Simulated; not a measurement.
# Ba2Hg2Ge2Se8, PBE: a self-consistent calculation at fixed positions

Program: an electronic-structure code (development build), plane waves with its own PAW datasets. The cell matches entry 4002952 of the Crystallography Open Database, at 1.012 times its volume per atom.

## Input

Lengths are in Å, energies in eV and positions fractional. Keys for the starting density, mixing and convergence are left out.

```yaml
crystal:
  lattice:
    - [-11.297921, 0.0, 0.0]
    - [0.0, -5.537537, 3.355096]
    - [0.0, 5.537537, 3.355096]
  atoms:
    - { symbol: Ba, position: [0.0, 0.99968, 0.99968] }
    - { symbol: Ba, position: [0.5, 0.99968, 0.99968] }
    - { symbol: Hg, position: [0.75, 0.60214, 0.26426] }
    - { symbol: Hg, position: [0.25, 0.26426, 0.60214] }
    - { symbol: Ge, position: [0.75, 0.26324, 0.69656] }
    - { symbol: Ge, position: [0.25, 0.69656, 0.26324] }
    - { symbol: Se, position: [0.41699, 0.92513, 0.46627] }
    - { symbol: Se, position: [0.58301, 0.46627, 0.92513] }
    - { symbol: Se, position: [0.08301, 0.92513, 0.46627] }
    - { symbol: Se, position: [0.91699, 0.46627, 0.92513] }
    - { symbol: Se, position: [0.75, 0.89248, 0.69392] }
    - { symbol: Se, position: [0.25, 0.69392, 0.89248] }
    - { symbol: Se, position: [0.75, 0.18434, 0.30746] }
    - { symbol: Se, position: [0.25, 0.30746, 0.18434] }
kpoints:
  mp_grid: { grid: [2, 3, 3], shift: [0.5, 0.5, 0.5] }
magnetization:
  spin_polarized: false
scf:
  occupations: { method: fermi_dirac }
  lower_state_search: "off"
hamiltonian:
  pseudopotentials: { kind: paw }
  xc: pbe
basis:
  ecutwfc: 420
```

## Result

- Free energy: -91880.0331 eV per cell, -6562.8595 eV per atom (its zero depends on the PAW datasets)
- Energy extrapolated to zero smearing: -91880.0329 eV per cell
- Valence electrons: 216
- k-points at the start of the run: 4
- Spin: not polarised

Electrons near each atom are the smooth valence density's integral over a sphere (radii in Å: Ba 1.40, Hg 1.40, Ge 1.40, Se 1.40). The spheres may overlap, only waves up to 11 Å⁻¹ are summed, and the values aren't ionic charges.

| Atom | Electrons |
|---|---|
| Ba 1 | 7.33 |
| Ba 2 | 7.33 |
| Hg 3 | 18.55 |
| Hg 4 | 18.55 |
| Ge 5 | 13.13 |
| Ge 6 | 13.13 |
| Se 7 | 15.03 |
| Se 8 | 15.03 |
| Se 9 | 15.03 |
| Se 10 | 15.03 |
| Se 11 | 15.08 |
| Se 12 | 15.08 |
| Se 13 | 15.06 |
| Se 14 | 15.06 |

Long-wave Fourier components of the smooth valence density, as its integral over the cell times exp(-iG·r), in electrons:

| h k l | d, Å | Re | Im |
|---|---|---|---|
| 0 0 1 | 5.739 | -1.94 | -4.67 |
| 0 1 0 | 5.739 | -1.94 | -4.67 |
| 2 0 0 | 5.649 | -73.1 | 0.00 |
| 0 1 -1 | 5.537 | -51.9 | 0.00 |
| 1 0 1 | 5.117 | -9.62 | 8.72 |
| 1 0 -1 | 5.117 | 9.62 | 8.72 |
| 1 1 0 | 5.117 | 9.62 | -8.72 |
| 1 -1 0 | 5.117 | -9.62 | -8.72 |
| 1 1 -1 | 4.972 | 18.3 | 0.00 |
| 1 -1 1 | 4.972 | -18.3 | 0.00 |
| 2 0 1 | 4.026 | 21.2 | 13.5 |
| 2 0 -1 | 4.026 | 21.2 | -13.5 |
| 2 1 0 | 4.026 | 21.2 | 13.5 |
| 2 -1 0 | 4.026 | 21.2 | -13.5 |

This state isn't known to be the ground state.
